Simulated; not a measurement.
# P4Be2, a composed functional: a self-consistent calculation at fixed positions

Program: an electronic-structure code (development build), plane waves with its own PAW datasets. The cell is a known structure type with other elements put in, at an estimated volume. It was generated, and needn't be a real material.

## Input

Lengths are in Å, energies in eV and positions fractional. Keys for the starting density, mixing and convergence are left out.

```yaml
crystal:
  lattice:
    - [0.0, 0.0, 4.743131]
    - [4.765379, 0.0, 0.0]
    - [2.38269, 4.451766, -2.371566]
  atoms:
    - { symbol: P, position: [0.11501, 0.09919, 0.23002] }
    - { symbol: P, position: [0.88499, 0.90081, 0.76998] }
    - { symbol: P, position: [0.38499, 0.32921, 0.76998] }
    - { symbol: P, position: [0.61501, 0.67079, 0.23002] }
    - { symbol: Be, position: [0.25, 0.0, 0.0] }
    - { symbol: Be, position: [0.75, 0.0, 0.0] }
kpoints:
  mp_grid: { grid: [4, 4, 4], shift: [0.0, 0.0, 0.0] }
magnetization:
  spin_polarized: false
scf:
  occupations: { method: fermi_dirac }
  lower_state_search: "off"
hamiltonian:
  pseudopotentials: { kind: paw }
  xc: { exchange: { rpbe: 0.87, b88: 0.13 }, correlation: pbe }
basis:
  ecutwfc: 420
```

## Result

- Free energy: -3215.3907 eV per cell, -535.8985 eV per atom (its zero depends on the PAW datasets)
- Energy extrapolated to zero smearing: -3215.3488 eV per cell
- Valence electrons: 24
- k-points at the start of the run: 18
- Spin: not polarised

Electrons near each atom are the smooth valence density's integral over a sphere (radii in Å: P 1.39, Be 1.31). The spheres may overlap, only waves up to 11 Å⁻¹ are summed, and the values aren't ionic charges.

| Atom | Electrons |
|---|---|
| P 1 | 4.44 |
| P 2 | 4.44 |
| P 3 | 4.44 |
| P 4 | 4.44 |
| Be 5 | 3.79 |
| Be 6 | 3.79 |

Long-wave Fourier components of the smooth valence density, as its integral over the cell times exp(-iG·r), in electrons:

| h k l | d, Å | Re | Im |
|---|---|---|---|
| 0 0 1 | 4.452 | 4.06 | 0.00 |
| 0 1 0 | 4.201 | 4.35 | 0.00 |
| 0 1 1 | 4.201 | 4.35 | 0.00 |
| 1 1 1 | 2.683 | -4.93 | 0.00 |
| 1 1 -1 | 2.683 | 4.93 | 0.00 |
| 1 -1 0 | 2.683 | 4.93 | 0.00 |
| 1 -1 -2 | 2.683 | -4.93 | 0.00 |
| 0 1 2 | 2.519 | 0.51 | 0.00 |
| 0 1 -1 | 2.519 | 0.51 | 0.00 |
| 0 2 1 | 2.383 | -2.30 | 0.00 |
| 2 0 -1 | 2.372 | 2.48 | 0.00 |
| 0 0 2 | 2.226 | -1.91 | 0.00 |
| 0 2 0 | 2.101 | 0.18 | 0.00 |
| 0 2 2 | 2.101 | 0.18 | 0.00 |

This state isn't known to be the ground state.
